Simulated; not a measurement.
# In3ZnNYGePd, r2SCAN: a self-consistent calculation at fixed positions

Program: an electronic-structure code (development build), plane waves with its own PAW datasets. The cell is a stack of two films. It was generated, and needn't be a real material.

## Input

Lengths are in Å, energies in eV and positions fractional. Keys for the starting density, mixing and convergence are left out.

```yaml
crystal:
  lattice:
    - [4.269574, -0.011598, -0.078558]
    - [-0.016402, 6.117932, 0.008618]
    - [-0.114108, 0.008852, 6.234437]
  atoms:
    - { symbol: In, position: [0.601954, 0.884784, 0.396719] }
    - { symbol: In, position: [0.104695, 0.130638, 0.129048] }
    - { symbol: In, position: [0.091724, 0.646891, 0.14461] }
    - { symbol: Zn, position: [0.589022, 0.402336, 0.376805] }
    - { symbol: "N", position: [0.087347, 0.877027, 0.360536] }
    - { symbol: "Y", position: [0.415304, 0.355006, 0.771849] }
    - { symbol: Ge, position: [0.461144, 0.852055, 0.766325] }
    - { symbol: Pd, position: [0.931746, 0.126838, 0.758434] }
kpoints:
  mp_grid: { grid: [4, 3, 3], shift: [0.0, 0.0, 0.5] }
magnetization:
  spin_polarized: false
scf:
  occupations: { method: fermi_dirac, width: 0.1032 }
hamiltonian:
  pseudopotentials: { kind: paw }
  xc: r2scan
total_charge: 1
basis:
  ecutwfc: 500
```

## Result

- Free energy: -35702.2308 eV per cell, -4462.7789 eV per atom (its zero depends on the PAW datasets)
- Energy extrapolated to zero smearing: -35702.1784 eV per cell
- Valence electrons: 98
- k-points at the start of the run: 19
- Spin: not polarised

Electrons near each atom are the smooth valence density's integral over a sphere (radii in Å: In 1.40, Zn 1.40, N 1.02, Y 1.40, Ge 1.40, Pd 1.40). The spheres may overlap, only waves up to 11 Å⁻¹ are summed, and the values aren't ionic charges.

| Atom | Electrons |
|---|---|
| In 1 | 11.66 |
| In 2 | 11.68 |
| In 3 | 11.67 |
| Zn 4 | 11.14 |
| N 5 | 4.95 |
| Y 6 | 9.02 |
| Ge 7 | 12.86 |
| Pd 8 | 17.55 |

Long-wave Fourier components of the smooth valence density, as its integral over the cell times exp(-iG·r), in electrons:

| h k l | d, Å | Re | Im |
|---|---|---|---|
| 0 0 1 | 6.231 | -1.67 | 2.76 |
| 0 1 0 | 6.118 | 17.0 | -3.39 |
| 0 1 1 | 4.371 | 9.74 | 7.82 |
| 0 1 -1 | 4.360 | -10.4 | -14.9 |
| 1 0 0 | 4.267 | -0.96 | -2.79 |
| 1 0 -1 | 3.583 | 19.5 | -6.18 |
| 1 -1 0 | 3.509 | 5.10 | 11.3 |
| 1 1 0 | 3.491 | 13.4 | -7.65 |
| 1 0 1 | 3.462 | 14.4 | -20.0 |
| 0 0 2 | 3.116 | -27.3 | 9.10 |
| 1 -1 -1 | 3.100 | 19.4 | 2.61 |
| 1 1 -1 | 3.083 | -10.9 | -5.30 |
| 0 2 0 | 3.059 | -3.24 | 6.58 |
| 1 -1 1 | 3.017 | -20.7 | 1.67 |

This state isn't known to be the ground state.
